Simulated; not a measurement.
# Rh7Sb4Sm3, PBE: a self-consistent calculation at fixed positions

Program: an electronic-structure code (development build), plane waves with its own PAW datasets. The cell is a known structure type with other elements put in, then strained and with its atoms displaced. It was generated, and needn't be a real material.

## Input

Lengths are in Å, energies in eV and positions fractional. Keys for the starting density, mixing and convergence are left out.

```yaml
crystal:
  lattice:
    - [0.032937, 4.416929, 0.031804]
    - [8.231308, -2.145246, -0.130553]
    - [-1.619482, 2.135149, -7.786081]
  atoms:
    - { symbol: Rh, position: [0.050803, 0.716755, 0.682392] }
    - { symbol: Rh, position: [0.966632, 0.288544, 0.297903] }
    - { symbol: Sb, position: [0.114497, 0.308398, 0.984884] }
    - { symbol: Sb, position: [0.77351, 0.675314, 0.998814] }
    - { symbol: Rh, position: [0.384967, 0.593569, 0.838975] }
    - { symbol: Rh, position: [0.641053, 0.42408, 0.147304] }
    - { symbol: Sm, position: [0.21769, 0.668986, 0.312832] }
    - { symbol: Sm, position: [0.818719, 0.33826, 0.690713] }
    - { symbol: Rh, position: [0.572582, 0.510411, 0.471938] }
    - { symbol: Sm, position: [0.45637, 0.006889, 0.020701] }
    - { symbol: Sb, position: [0.372003, 0.139667, 0.420409] }
    - { symbol: Sb, position: [0.646381, 0.872532, 0.591828] }
    - { symbol: Rh, position: [0.207791, 0.066585, 0.729789] }
    - { symbol: Rh, position: [0.827014, 0.923856, 0.243827] }
kpoints:
  mp_grid: { grid: [4, 3, 3], shift: [0.0, 0.5, 0.0] }
magnetization:
  spin_polarized: false
scf:
  occupations: { method: fermi_dirac }
  lower_state_search: "off"
hamiltonian:
  pseudopotentials: { kind: paw }
  xc: pbe
basis:
  ecutwfc: 420
```

## Result

- Free energy: -95486.2895 eV per cell, -6820.4492 eV per atom (its zero depends on the PAW datasets)
- Energy extrapolated to zero smearing: -95485.0487 eV per cell
- Valence electrons: 227
- k-points at the start of the run: 19
- Spin: not polarised

Electrons near each atom are the smooth valence density's integral over a sphere (radii in Å: Rh 1.40, Sb 1.40, Sm 1.40). The spheres may overlap, only waves up to 11 Å⁻¹ are summed, and the values aren't ionic charges.

| Atom | Electrons |
|---|---|
| Rh 1 | 16.29 |
| Rh 2 | 16.29 |
| Sb 3 | 13.40 |
| Sb 4 | 13.54 |
| Rh 5 | 16.44 |
| Rh 6 | 16.45 |
| Sm 7 | 13.77 |
| Sm 8 | 13.71 |
| Rh 9 | 16.16 |
| Sm 10 | 13.68 |
| Sb 11 | 13.17 |
| Sb 12 | 13.17 |
| Rh 13 | 16.32 |
| Rh 14 | 16.25 |

Long-wave Fourier components of the smooth valence density, as its integral over the cell times exp(-iG·r), in electrons:

| h k l | d, Å | Re | Im |
|---|---|---|---|
| 0 1 0 | 8.095 | -14.7 | 1.97 |
| 0 0 1 | 7.823 | -2.98 | -2.26 |
| 0 1 -1 | 6.256 | 8.74 | -3.66 |
| 0 1 1 | 5.154 | -19.3 | -0.03 |
| 1 0 0 | 4.192 | -3.27 | 5.55 |
| 1 -1 1 | 4.137 | 12.5 | 3.99 |
| 1 -1 0 | 4.063 | 8.51 | -4.97 |
| 1 0 1 | 4.056 | 20.6 | 0.78 |
| 0 2 0 | 4.048 | 1.75 | -3.18 |
| 0 2 -1 | 3.914 | -15.3 | 4.90 |
| 0 0 2 | 3.912 | -15.3 | -4.00 |
| 0 1 -2 | 3.820 | -12.3 | 9.59 |
| 1 1 0 | 3.456 | -2.25 | -18.9 |
| 1 0 -1 | 3.417 | -16.9 | -1.28 |

This state isn't known to be the ground state.
